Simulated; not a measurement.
# Yb2S6La2, PBE +U: a self-consistent calculation at fixed positions

Program: an electronic-structure code (development build), plane waves with its own PAW datasets. The cell is strained, with displaced atoms. It was generated, and needn't be a real material.

## Input

Lengths are in Å, energies in eV and positions fractional. Keys for the starting density, mixing and convergence are left out.

```yaml
crystal:
  lattice:
    - [3.927569, 0.020942, -0.072652]
    - [1.930075, -6.359608, 0.012711]
    - [0.176158, 0.073865, -9.700016]
  atoms:
    - { symbol: Yb, position: [0.016005, 0.96377, 0.031905], spin: 1.0 }
    - { symbol: Yb, position: [0.960029, 0.023496, 0.527356], spin: -1.0 }
    - { symbol: S, position: [0.34861, 0.291259, 0.963671] }
    - { symbol: S, position: [0.645796, 0.70766, 0.422688] }
    - { symbol: S, position: [0.646142, 0.717593, 0.043932] }
    - { symbol: S, position: [0.392663, 0.253578, 0.577412] }
    - { symbol: S, position: [0.059419, 0.882019, 0.749298] }
    - { symbol: S, position: [0.922216, 0.168159, 0.240518] }
    - { symbol: La, position: [0.748555, 0.535229, 0.750888] }
    - { symbol: La, position: [0.202313, 0.527921, 0.237428] }
kpoints:
  mp_grid: { grid: [5, 3, 2], shift: [0.5, 0.5, 0.5] }
magnetization:
  spin_polarized: true
scf:
  occupations: { method: fermi_dirac }
hamiltonian:
  pseudopotentials: { kind: paw }
  xc: pbe
  hubbard:
    projectors: all-electron-ortho-atomic
    sites: [{ species: Yb, l: f, u_eff: 2.26 }]
basis:
  ecutwfc: 420
```

## Result

- Free energy: -45518.7474 eV per cell, -4551.8747 eV per atom (its zero depends on the PAW datasets)
- Energy extrapolated to zero smearing: -45518.6550 eV per cell
- Valence electrons: 106
- k-points at the start of the run: 15
- Spin: collinear
- Total spin moment of the cell: about 0.0 μB

Electrons near each atom are the smooth valence density's integral over a sphere (radii in Å: Yb 1.40, S 1.32, La 1.40). The spheres may overlap, only waves up to 11 Å⁻¹ are summed, and the values aren't ionic charges. The spin moments are the program's own, from other spheres that don't overlap.

| Atom | Electrons | Spin moment, μB |
|---|---|---|
| Yb 1 | 22.21 | 0.60 |
| Yb 2 | 22.23 | -0.62 |
| S 3 | 5.22 | 0.05 |
| S 4 | 5.32 | -0.02 |
| S 5 | 5.52 | 0.01 |
| S 6 | 5.46 | -0.02 |
| S 7 | 5.48 | -0.01 |
| S 8 | 5.41 | 0.01 |
| La 9 | 8.07 | 0.00 |
| La 10 | 8.17 | 0.00 |

Long-wave Fourier components of the smooth valence density, as its integral over the cell times exp(-iG·r), in electrons:

| h k l | d, Å | Re | Im |
|---|---|---|---|
| 0 0 1 | 9.694 | 1.95 | -0.90 |
| 0 1 0 | 6.369 | 28.4 | 3.83 |
| 0 1 -1 | 5.360 | -2.23 | 6.23 |
| 0 1 1 | 5.287 | -1.40 | 8.79 |
| 0 0 2 | 4.847 | 27.5 | -16.6 |
| 0 1 -2 | 3.885 | 40.4 | 13.1 |
| 0 1 2 | 3.830 | 35.8 | -13.8 |
| 1 0 0 | 3.762 | 34.7 | 3.91 |
| 1 1 0 | 3.741 | 31.8 | 3.75 |
| 1 0 1 | 3.555 | -3.59 | -9.14 |
| 1 1 1 | 3.526 | 2.47 | 0.23 |
| 1 0 -1 | 3.462 | 5.30 | -4.85 |
| 1 1 -1 | 3.455 | -3.70 | 1.16 |
| 0 0 3 | 3.231 | 1.32 | -1.73 |

This state isn't known to be the ground state.
